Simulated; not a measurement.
# LaCs2F6, PBE: a self-consistent calculation at fixed positions

Program: an electronic-structure code (development build), plane waves with its own PAW datasets. The cell is disordered. It was generated, and needn't be a real material.

## Input

Lengths are in Å, energies in eV and positions fractional. Keys for the starting density, mixing and convergence are left out.

```yaml
crystal:
  lattice:
    - [5.973252, -0.302273, -0.797317]
    - [0.537399, 5.59708, -0.100033]
    - [0.845678, 0.849513, 6.064857]
  atoms:
    - { symbol: La, position: [0.645987, 0.253222, 0.256968] }
    - { symbol: Cs, position: [0.3193, 0.818588, 0.018337] }
    - { symbol: Cs, position: [0.959724, 0.394201, 0.72589] }
    - { symbol: F, position: [0.735335, 0.856487, 0.776265] }
    - { symbol: F, position: [0.965161, 0.569448, 0.259699] }
    - { symbol: F, position: [0.434061, 0.232423, 0.653773] }
    - { symbol: F, position: [0.669904, 0.732795, 0.440542] }
    - { symbol: F, position: [0.960653, 0.855886, 0.34219] }
    - { symbol: F, position: [0.087641, 0.154268, 0.303036] }
kpoints:
  mp_grid: { grid: [3, 3, 3], shift: [0.0, 0.0, 0.5] }
magnetization:
  spin_polarized: false
scf:
  occupations: { method: fermi_dirac }
  lower_state_search: "off"
hamiltonian:
  pseudopotentials: { kind: paw }
  xc: pbe
basis:
  ecutwfc: 420
```

## Result

- Free energy: -22442.0236 eV per cell, -2493.5582 eV per atom (its zero depends on the PAW datasets)
- Energy extrapolated to zero smearing: -22441.9452 eV per cell
- Valence electrons: 71
- k-points at the start of the run: 14
- Spin: not polarised

Electrons near each atom are the smooth valence density's integral over a sphere (radii in Å: La 1.40, Cs 1.40, F 0.96). The spheres may overlap, only waves up to 11 Å⁻¹ are summed, and the values aren't ionic charges.

| Atom | Electrons |
|---|---|
| La 1 | 7.93 |
| Cs 2 | 6.69 |
| Cs 3 | 6.69 |
| F 4 | 6.62 |
| F 5 | 6.62 |
| F 6 | 6.62 |
| F 7 | 6.60 |
| F 8 | 6.56 |
| F 9 | 6.60 |

Long-wave Fourier components of the smooth valence density, as its integral over the cell times exp(-iG·r), in electrons:

| h k l | d, Å | Re | Im |
|---|---|---|---|
| 0 0 1 | 6.128 | -10.2 | -10.8 |
| 1 0 0 | 6.027 | 7.50 | 11.5 |
| 0 1 0 | 5.568 | 3.62 | 2.23 |
| 0 1 1 | 4.423 | 2.63 | 2.73 |
| 1 0 -1 | 4.313 | -2.28 | 4.46 |
| 1 0 1 | 4.281 | -1.43 | -19.1 |
| 1 1 0 | 4.191 | -12.1 | 1.83 |
| 1 -1 0 | 3.996 | 4.38 | -5.74 |
| 0 1 -1 | 3.873 | -1.46 | 2.08 |
| 1 1 1 | 3.622 | 4.26 | -12.2 |
| 1 -1 -1 | 3.512 | -5.20 | 2.80 |
| 1 1 -1 | 3.316 | 9.87 | 5.62 |
| 1 -1 1 | 3.204 | -18.7 | 3.33 |
| 0 0 2 | 3.064 | -19.5 | 8.15 |

This state isn't known to be the ground state.
